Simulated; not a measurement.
# Mn2Cs2H6N6, PBE: a self-consistent calculation at fixed positions

Program: an electronic-structure code (development build), plane waves with its own PAW datasets. The cell is a known structure type with other elements put in, then strained and with its atoms displaced. It was generated, and needn't be a real material.

## Input

Lengths are in Å, energies in eV and positions fractional. Keys for the starting density, mixing and convergence are left out.

```yaml
crystal:
  lattice:
    - [0.154947, 5.114258, 5.102798]
    - [5.264321, 0.079947, 5.177799]
    - [5.361714, 5.286652, -0.017446]
  atoms:
    - { symbol: Mn, position: [0.001684, 0.003205, 0.996683] }
    - { symbol: Mn, position: [0.493425, 0.495785, 0.503816] }
    - { symbol: Cs, position: [0.249085, 0.246552, 0.252787] }
    - { symbol: Cs, position: [0.740699, 0.748314, 0.753478] }
    - { symbol: H, position: [0.68768, 0.319689, 0.317931] }
    - { symbol: H, position: [0.320811, 0.6783, 0.319788] }
    - { symbol: H, position: [0.319659, 0.690144, 0.673273] }
    - { symbol: H, position: [0.685914, 0.320781, 0.680921] }
    - { symbol: H, position: [0.314628, 0.321429, 0.682906] }
    - { symbol: H, position: [0.68136, 0.682865, 0.323502] }
    - { symbol: "N", position: [0.799698, 0.212957, 0.20222] }
    - { symbol: "N", position: [0.208067, 0.800693, 0.196879] }
    - { symbol: "N", position: [0.208769, 0.783538, 0.791706] }
    - { symbol: "N", position: [0.791467, 0.205969, 0.791063] }
    - { symbol: "N", position: [0.209918, 0.20709, 0.797157] }
    - { symbol: "N", position: [0.796709, 0.799239, 0.201166] }
kpoints:
  mp_grid: { grid: [3, 3, 3], shift: [0.0, 0.0, 0.0] }
magnetization:
  spin_polarized: false
scf:
  occupations: { method: fermi_dirac, width: 0.0369 }
  lower_state_search: "off"
hamiltonian:
  pseudopotentials: { kind: paw }
  xc: pbe
basis:
  ecutwfc: 420
```

## Result

- Free energy: -21518.3089 eV per cell, -1344.8943 eV per atom (its zero depends on the PAW datasets)
- Energy extrapolated to zero smearing: -21518.2661 eV per cell
- Valence electrons: 84
- k-points at the start of the run: 14
- Spin: not polarised

Electrons near each atom are the smooth valence density's integral over a sphere (radii in Å: Mn 1.40, Cs 1.40, H 0.66, N 1.02). The spheres may overlap, only waves up to 11 Å⁻¹ are summed, and the values aren't ionic charges.

| Atom | Electrons |
|---|---|
| Mn 1 | 14.27 |
| Mn 2 | 14.20 |
| Cs 3 | 6.67 |
| Cs 4 | 6.67 |
| H 5 | 0.77 |
| H 6 | 0.73 |
| H 7 | 0.83 |
| H 8 | 0.83 |
| H 9 | 0.83 |
| H 10 | 0.73 |
| N 11 | 4.52 |
| N 12 | 4.50 |
| N 13 | 4.57 |
| N 14 | 4.58 |
| N 15 | 4.57 |
| N 16 | 4.52 |

Long-wave Fourier components of the smooth valence density, as its integral over the cell times exp(-iG·r), in electrons:

| h k l | d, Å | Re | Im |
|---|---|---|---|
| 0 0 1 | 6.092 | 5.83 | 0.78 |
| 1 1 1 | 6.063 | 4.87 | -0.70 |
| 0 1 0 | 5.943 | 5.27 | -0.68 |
| 1 0 0 | 5.828 | 4.99 | -0.80 |
| 0 1 1 | 5.231 | 26.0 | -0.16 |
| 1 0 1 | 5.155 | 26.3 | -0.24 |
| 1 1 0 | 5.148 | 26.2 | -0.21 |
| 1 1 2 | 3.764 | 25.6 | -0.32 |
| 1 2 1 | 3.691 | 24.9 | 1.14 |
| 0 1 -1 | 3.677 | 25.7 | 0.77 |
| 1 0 -1 | 3.648 | 25.3 | 0.97 |
| 2 1 1 | 3.610 | 24.7 | 1.31 |
| 1 -1 0 | 3.586 | 24.7 | 0.58 |
| 1 2 2 | 3.193 | -1.26 | -0.80 |

This state isn't known to be the ground state.
